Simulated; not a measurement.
# S4Nb2Na2, a composed functional: a self-consistent calculation at fixed positions

Program: an electronic-structure code (development build), plane waves with its own PAW datasets. The cell is strained, with displaced atoms. It was generated, and needn't be a real material.

## Input

Lengths are in Å, energies in eV and positions fractional. Keys for the starting density, mixing and convergence are left out.

```yaml
crystal:
  lattice:
    - [1.666547, 2.856138, -0.001196]
    - [-1.651858, 2.847658, -0.011165]
    - [0.043004, -0.030783, 14.130816]
  atoms:
    - { symbol: S, position: [0.348826, 0.334422, 0.14398] }
    - { symbol: S, position: [0.667559, 0.655278, 0.64326] }
    - { symbol: S, position: [0.344936, 0.323245, 0.356321] }
    - { symbol: S, position: [0.673072, 0.693743, 0.853736] }
    - { symbol: Nb, position: [0.982885, 0.006871, 0.252321] }
    - { symbol: Nb, position: [0.98245, 0.002948, 0.744665] }
    - { symbol: Na, position: [0.002451, 0.984226, 0.998583] }
    - { symbol: Na, position: [0.993329, 0.00403, 0.504146] }
kpoints:
  mp_grid: { grid: [6, 6, 2], shift: [0.5, 0.5, 0.0] }
magnetization:
  spin_polarized: false
scf:
  occupations: { method: methfessel_paxton, width: 0.1466 }
  lower_state_search: "off"
hamiltonian:
  pseudopotentials: { kind: paw }
  xc: { exchange: pbe, correlation: vwn5 }
basis:
  ecutwfc: 420
```

## Result

- Free energy: -15876.8978 eV per cell, -1984.6122 eV per atom (its zero depends on the PAW datasets)
- Energy extrapolated to zero smearing: -15876.8978 eV per cell
- Valence electrons: 68
- k-points at the start of the run: 36
- Spin: not polarised

Electrons near each atom are the smooth valence density's integral over a sphere (radii in Å: S 1.32, Nb 1.40, Na 1.40). The spheres may overlap, only waves up to 11 Å⁻¹ are summed, and the values aren't ionic charges.

| Atom | Electrons |
|---|---|
| S 1 | 5.67 |
| S 2 | 5.78 |
| S 3 | 5.72 |
| S 4 | 5.67 |
| Nb 5 | 11.71 |
| Nb 6 | 11.75 |
| Na 7 | 8.37 |
| Na 8 | 8.39 |

Long-wave Fourier components of the smooth valence density, as the integral over the cell of the density times exp(-iG·r), in electrons:

| h k l | d, Å | Re | Im |
|---|---|---|---|
| 0 0 1 | 14.130 | -0.70 | 0.34 |
| 0 0 2 | 7.065 | -11.2 | -0.76 |
| 0 0 3 | 4.710 | 1.30 | 0.69 |
| 0 0 4 | 3.533 | 17.8 | -0.09 |
| 1 0 0 | 2.875 | 20.8 | 1.88 |
| 0 1 0 | 2.862 | 21.4 | 0.11 |
| 1 1 0 | 2.852 | 20.9 | 2.01 |
| 0 0 5 | 2.826 | -1.25 | 1.03 |
| 1 0 1 | 2.819 | -6.75 | 0.19 |
| 1 0 -1 | 2.815 | 6.21 | -0.98 |
| 0 1 -1 | 2.809 | 6.74 | 0.69 |
| 0 1 1 | 2.801 | -6.86 | 1.30 |
| 1 1 -1 | 2.798 | -6.75 | 0.95 |
| 1 1 1 | 2.793 | 5.69 | 0.52 |

This state isn't known to be the ground state.
